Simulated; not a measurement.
# Pt4Nb2, PBE with spin-orbit coupling: a self-consistent calculation at fixed positions

Program: an electronic-structure code (development build), plane waves with its own PAW datasets. The cell is a known structure type with other elements put in, at an estimated volume. It was generated, and needn't be a real material.

## Input

Lengths are in Å, energies in eV and positions fractional. Keys for the starting density, mixing and convergence are left out.

```yaml
crystal:
  lattice:
    - [0.0, 3.58025416, 3.58025416]
    - [3.58025416, 0.0, 3.58025416]
    - [3.58025416, 3.58025416, 0.0]
  atoms:
    - { symbol: Pt, position: [0.625, 0.625, 0.625] }
    - { symbol: Pt, position: [0.125, 0.625, 0.625] }
    - { symbol: Pt, position: [0.625, 0.625, 0.125] }
    - { symbol: Pt, position: [0.625, 0.125, 0.625] }
    - { symbol: Nb, position: [0.0, 0.0, 0.0], spin: 1, spin_axis: [0.70711, 0.70711, 0.0] }
    - { symbol: Nb, position: [0.25, 0.25, 0.25], spin: 1, spin_axis: [0.70711, 0.70711, 0.0] }
kpoints:
  mp_grid: { grid: [4, 4, 4], shift: [0.0, 0.0, 0.0] }
magnetization:
  noncollinear: true
  spin_orbit: true
scf:
  occupations: { method: fermi_dirac, width: 0.0349 }
hamiltonian:
  pseudopotentials: { kind: paw_fr }
  xc: pbe
basis:
  ecutwfc: 420
```

## Result

- Free energy: -59338.0801 eV per cell, -9889.6800 eV per atom (its zero depends on the PAW datasets)
- Energy extrapolated to zero smearing: -59338.0665 eV per cell
- Valence electrons: 98
- k-points at the start of the run: 18
- Spin: spinor wavefunctions, with every site's spin moment under 0.01 μB

Electrons near each atom are the smooth valence density's integral over a sphere (radii in Å: Pt 1.40, Nb 1.40). The spheres may overlap, only waves up to 11 Å⁻¹ are summed, and the values aren't ionic charges.

| Atom | Electrons |
|---|---|
| Pt 1 | 17.56 |
| Pt 2 | 17.56 |
| Pt 3 | 17.56 |
| Pt 4 | 17.56 |
| Nb 5 | 11.24 |
| Nb 6 | 11.24 |

Long-wave Fourier components of the smooth valence density, as the integral over the cell of the density times exp(-iG·r), in electrons:

| h k l | d, Å | Re | Im |
|---|---|---|---|
| 0 0 1 | 4.134 | -10.2 | 10.2 |
| 0 1 0 | 4.134 | -10.2 | 10.2 |
| 1 0 0 | 4.134 | -10.2 | 10.2 |
| 1 1 1 | 4.134 | -10.2 | -10.2 |
| 0 1 -1 | 2.532 | 10.8 | 0.00 |
| 1 0 -1 | 2.532 | 10.8 | 0.00 |
| 1 1 2 | 2.532 | 10.8 | 0.00 |
| 1 2 1 | 2.532 | 10.8 | 0.00 |
| 1 -1 0 | 2.532 | 10.8 | 0.00 |
| 2 1 1 | 2.532 | 10.8 | 0.00 |
| 0 1 2 | 2.159 | 14.4 | 14.4 |
| 0 2 1 | 2.159 | 14.4 | 14.4 |
| 1 0 2 | 2.159 | 14.4 | 14.4 |
| 1 1 -1 | 2.159 | 14.4 | -14.4 |

This state isn't known to be the ground state.
